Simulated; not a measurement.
# Hg2Cs4S4, r2SCAN: a self-consistent calculation at fixed positions

Program: an electronic-structure code (development build), plane waves with its own PAW datasets. The cell is a known structure type with other elements put in, then strained and with its atoms displaced. It was generated, and needn't be a real material.

## Input

Lengths are in Å, energies in eV and positions fractional. Keys for the starting density, mixing and convergence are left out.

```yaml
crystal:
  lattice:
    - [8.271743, 0.015265, -0.052212]
    - [0.019267, 10.446905, 0.080582]
    - [-0.030053, 0.03675, 4.645796]
  atoms:
    - { symbol: Hg, position: [0.482275, 0.514938, 0.024085] }
    - { symbol: Hg, position: [0.986798, 0.962402, 0.983807] }
    - { symbol: Cs, position: [0.387463, 0.839449, 0.487279] }
    - { symbol: Cs, position: [0.608377, 0.171764, 0.530554] }
    - { symbol: Cs, position: [0.893459, 0.66152, 0.52264] }
    - { symbol: Cs, position: [0.110266, 0.329629, 0.486353] }
    - { symbol: S, position: [0.268949, 0.574706, 0.024878] }
    - { symbol: S, position: [0.751506, 0.396605, 0.061015] }
    - { symbol: S, position: [0.700913, 0.874016, 0.994695] }
    - { symbol: S, position: [0.24618, 0.101359, 0.978305] }
kpoints:
  mp_grid: { grid: [2, 2, 4], shift: [0.5, 0.5, 0.5] }
magnetization:
  spin_polarized: false
scf:
  occupations: { method: fermi_dirac }
  lower_state_search: "off"
hamiltonian:
  pseudopotentials: { kind: paw }
  xc: r2scan
basis:
  ecutwfc: 500
```

## Result

- Free energy: -54029.4324 eV per cell, -5402.9432 eV per atom (its zero depends on the PAW datasets)
- Energy extrapolated to zero smearing: -54029.4317 eV per cell
- Valence electrons: 100
- k-points at the start of the run: 8
- Spin: not polarised

Electrons near each atom are the smooth valence density's integral over a sphere (radii in Å: Hg 1.40, Cs 1.40, S 1.32). The spheres may overlap, only waves up to 11 Å⁻¹ are summed, and the values aren't ionic charges.

| Atom | Electrons |
|---|---|
| Hg 1 | 19.17 |
| Hg 2 | 18.49 |
| Cs 3 | 6.68 |
| Cs 4 | 6.68 |
| Cs 5 | 6.68 |
| Cs 6 | 6.68 |
| S 7 | 6.27 |
| S 8 | 5.22 |
| S 9 | 5.17 |
| S 10 | 5.15 |

Long-wave Fourier components of the smooth valence density, as its integral over the cell times exp(-iG·r), in electrons:

| h k l | d, Å | Re | Im |
|---|---|---|---|
| 0 1 0 | 10.446 | -1.54 | 5.48 |
| 1 0 0 | 8.271 | -2.00 | -0.94 |
| 1 1 0 | 6.497 | 22.5 | 3.73 |
| 1 -1 0 | 6.472 | 24.8 | 1.42 |
| 0 2 0 | 5.223 | 25.3 | 5.65 |
| 0 0 1 | 4.645 | 27.8 | -1.48 |
| 1 2 0 | 4.424 | -7.15 | 5.42 |
| 1 -2 0 | 4.409 | 3.77 | -11.9 |
| 0 1 1 | 4.269 | -1.10 | 11.7 |
| 0 1 -1 | 4.220 | -0.36 | -0.94 |
| 2 0 0 | 4.136 | 18.0 | 4.30 |
| 1 0 -1 | 4.072 | -0.85 | -4.13 |
| 1 0 1 | 4.028 | -1.99 | 3.17 |
| 2 1 0 | 3.850 | -14.3 | 1.93 |

This state isn't known to be the ground state.
